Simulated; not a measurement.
# TaRe3, r2SCAN: a self-consistent calculation at fixed positions

Program: an electronic-structure code (development build), plane waves with its own PAW datasets. The cell is a known structure type with other elements put in, at an estimated volume. It was generated, and needn't be a real material.

## Input

Lengths are in Å, energies in eV and positions fractional. Keys for the starting density, mixing and convergence are left out.

```yaml
crystal:
  lattice:
    - [0.0, 3.758814, 0.0]
    - [3.758814, 0.0, 0.0]
    - [1.879407, 1.879407, -4.178515]
  atoms:
    - { symbol: Ta, position: [0.5, 0.5, 0.0] }
    - { symbol: Re, position: [0.0, 0.0, 0.0] }
    - { symbol: Re, position: [0.75, 0.25, 0.5] }
    - { symbol: Re, position: [0.25, 0.75, 0.5] }
kpoints:
  mp_grid: { grid: [5, 5, 4], shift: [0.0, 0.0, 0.0] }
magnetization:
  spin_polarized: false
scf:
  occupations: { method: gaussian, width: 0.2623 }
  lower_state_search: "off"
hamiltonian:
  pseudopotentials: { kind: paw }
  xc: r2scan
basis:
  ecutwfc: 500
```

## Result

- Free energy: -42586.1060 eV per cell, -10646.5265 eV per atom (its zero depends on the PAW datasets)
- Energy extrapolated to zero smearing: -42586.0288 eV per cell
- Valence electrons: 58
- k-points at the start of the run: 33
- Spin: not polarised

Electrons near each atom are the smooth valence density's integral over a sphere (radii in Å: Ta 1.40, Re 1.40). The spheres may overlap, only waves up to 11 Å⁻¹ are summed, and the values aren't ionic charges.

| Atom | Electrons |
|---|---|
| Ta 1 | 11.72 |
| Re 2 | 14.06 |
| Re 3 | 14.03 |
| Re 4 | 14.03 |

Long-wave Fourier components of the smooth valence density, as its integral over the cell times exp(-iG·r), in electrons:

| h k l | d, Å | Re | Im |
|---|---|---|---|
| 0 0 1 | 4.178 | -1.84 | 0.00 |
| 0 1 0 | 3.428 | 1.77 | 0.00 |
| 0 1 1 | 3.428 | 1.77 | 0.00 |
| 1 0 0 | 3.428 | 1.77 | 0.00 |
| 1 0 1 | 3.428 | 1.77 | 0.00 |
| 1 1 1 | 2.658 | -1.52 | 0.00 |
| 1 -1 0 | 2.658 | -1.51 | 0.00 |
| 1 1 0 | 2.243 | 20.9 | 0.00 |
| 1 1 2 | 2.243 | 20.9 | 0.00 |
| 1 -1 1 | 2.243 | 20.9 | 0.00 |
| 1 -1 -1 | 2.243 | 20.9 | 0.00 |
| 0 1 2 | 2.238 | 1.29 | 0.00 |
| 0 1 -1 | 2.238 | 1.30 | 0.00 |
| 1 0 2 | 2.238 | 1.29 | 0.00 |

This state isn't known to be the ground state.
